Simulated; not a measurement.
# Ba2Pb2As2F2, PBE: a self-consistent calculation at fixed positions

Program: an electronic-structure code (development build), plane waves with its own PAW datasets. The cell is a known structure type with other elements put in, at an estimated volume. It was generated, and needn't be a real material.

## Input

Lengths are in Å, energies in eV and positions fractional. Keys for the starting density, mixing and convergence are left out.

```yaml
crystal:
  lattice:
    - [4.590096, 0.0, 0.0]
    - [0.0, 4.590096, 0.0]
    - [0.0, 0.0, 10.438253]
  atoms:
    - { symbol: Ba, position: [0.25, 0.25, 0.33343] }
    - { symbol: Ba, position: [0.75, 0.75, 0.66657] }
    - { symbol: Pb, position: [0.25, 0.75, 0.0] }
    - { symbol: Pb, position: [0.75, 0.25, 0.0] }
    - { symbol: As, position: [0.75, 0.75, 0.1444] }
    - { symbol: As, position: [0.25, 0.25, 0.8556] }
    - { symbol: F, position: [0.25, 0.75, 0.5] }
    - { symbol: F, position: [0.75, 0.25, 0.5] }
kpoints:
  mp_grid: { grid: [4, 4, 2], shift: [0.5, 0.5, 0.0] }
magnetization:
  spin_polarized: false
scf:
  occupations: { method: fermi_dirac }
  lower_state_search: "off"
hamiltonian:
  pseudopotentials: { kind: paw }
  xc: pbe
basis:
  ecutwfc: 420
```

## Result

- Free energy: -47046.5503 eV per cell, -5880.8188 eV per atom (its zero depends on the PAW datasets)
- Energy extrapolated to zero smearing: -47046.5046 eV per cell
- Valence electrons: 92
- k-points at the start of the run: 6
- Spin: not polarised

Electrons near each atom are the smooth valence density's integral over a sphere (radii in Å: Ba 1.40, Pb 1.40, As 1.40, F 0.96). The spheres may overlap, only waves up to 11 Å⁻¹ are summed, and the values aren't ionic charges.

| Atom | Electrons |
|---|---|
| Ba 1 | 7.29 |
| Ba 2 | 7.29 |
| Pb 3 | 12.22 |
| Pb 4 | 12.22 |
| As 5 | 14.14 |
| As 6 | 14.14 |
| F 7 | 6.66 |
| F 8 | 6.66 |

Long-wave Fourier components of the smooth valence density, as its integral over the cell times exp(-iG·r), in electrons:

| h k l | d, Å | Re | Im |
|---|---|---|---|
| 0 0 1 | 10.438 | 21.4 | 0.00 |
| 0 0 2 | 5.219 | 22.4 | 0.00 |
| 0 1 1 | 4.202 | 9.70 | 0.00 |
| 0 1 -1 | 4.202 | -9.70 | 0.00 |
| 1 0 1 | 4.202 | 9.70 | 0.00 |
| 1 0 -1 | 4.202 | -9.70 | 0.00 |
| 0 0 3 | 3.479 | -6.37 | 0.00 |
| 0 1 2 | 3.447 | 28.7 | 0.00 |
| 0 1 -2 | 3.447 | -28.7 | 0.00 |
| 1 0 2 | 3.447 | 28.7 | 0.00 |
| 1 0 -2 | 3.447 | -28.7 | 0.00 |
| 1 1 0 | 3.246 | -1.28 | 0.00 |
| 1 -1 0 | 3.246 | 1.28 | 0.00 |
| 1 1 1 | 3.099 | -4.84 | 0.00 |

This state isn't known to be the ground state.
